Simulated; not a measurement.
# Co4Mg2, a composed functional: a self-consistent calculation at fixed positions

Program: an electronic-structure code (development build), plane waves with its own PAW datasets. The cell is a known structure type with other elements put in, at an estimated volume. It was generated, and needn't be a real material.

## Input

Lengths are in Å, energies in eV and positions fractional. Keys for the starting density, mixing and convergence are left out.

```yaml
crystal:
  lattice:
    - [0.0, 3.274389, 3.274389]
    - [3.274389, 0.0, 3.274389]
    - [3.274389, 3.274389, 0.0]
  atoms:
    - { symbol: Co, position: [0.625, 0.625, 0.625] }
    - { symbol: Co, position: [0.125, 0.625, 0.625] }
    - { symbol: Co, position: [0.625, 0.625, 0.125] }
    - { symbol: Co, position: [0.625, 0.125, 0.625] }
    - { symbol: Mg, position: [0.0, 0.0, 0.0] }
    - { symbol: Mg, position: [0.25, 0.25, 0.25] }
kpoints:
  mp_grid: { grid: [5, 5, 5], shift: [0.0, 0.0, 0.0] }
magnetization:
  spin_polarized: false
scf:
  occupations: { method: tetrahedron }
  lower_state_search: "off"
hamiltonian:
  pseudopotentials: { kind: paw }
  xc: { exchange: r2scan, correlation: pbe }
basis:
  ecutwfc: 500
```

## Result

- Free energy: -24374.3845 eV per cell, -4062.3974 eV per atom (its zero depends on the PAW datasets)
- Valence electrons: 88
- k-points at the start of the run: 10
- Spin: not polarised

Electrons near each atom are the smooth valence density's integral over a sphere (radii in Å: Co 1.39, Mg 1.40). The spheres may overlap, only waves up to 11 Å⁻¹ are summed, and the values aren't ionic charges.

| Atom | Electrons |
|---|---|
| Co 1 | 17.24 |
| Co 2 | 17.24 |
| Co 3 | 17.24 |
| Co 4 | 17.24 |
| Mg 5 | 9.34 |
| Mg 6 | 9.34 |

Long-wave Fourier components of the smooth valence density, as the integral over the cell of the density times exp(-iG·r), in electrons:

| h k l | d, Å | Re | Im |
|---|---|---|---|
| 0 1 0 | 3.781 | -11.9 | 11.9 |
| 1 0 0 | 3.781 | -11.9 | 11.9 |
| 1 1 1 | 3.781 | -11.9 | -11.9 |
| 0 0 1 | 3.781 | -11.9 | 11.9 |
| 1 -1 0 | 2.315 | 12.4 | 0.00 |
| 0 1 -1 | 2.315 | 12.4 | 0.00 |
| 1 0 -1 | 2.315 | 12.4 | 0.00 |
| 1 2 1 | 2.315 | 12.4 | 0.00 |
| 2 1 1 | 2.315 | 12.4 | 0.00 |
| 1 1 2 | 2.315 | 12.4 | 0.00 |
| 0 1 2 | 1.974 | 19.1 | 19.1 |
| 0 2 1 | 1.974 | 19.1 | 19.1 |
| 1 0 2 | 1.974 | 19.1 | 19.1 |
| 1 2 0 | 1.974 | 19.1 | 19.1 |

This state isn't known to be the ground state. Spin polarisation was switched off, and a magnetic state may lie much lower.
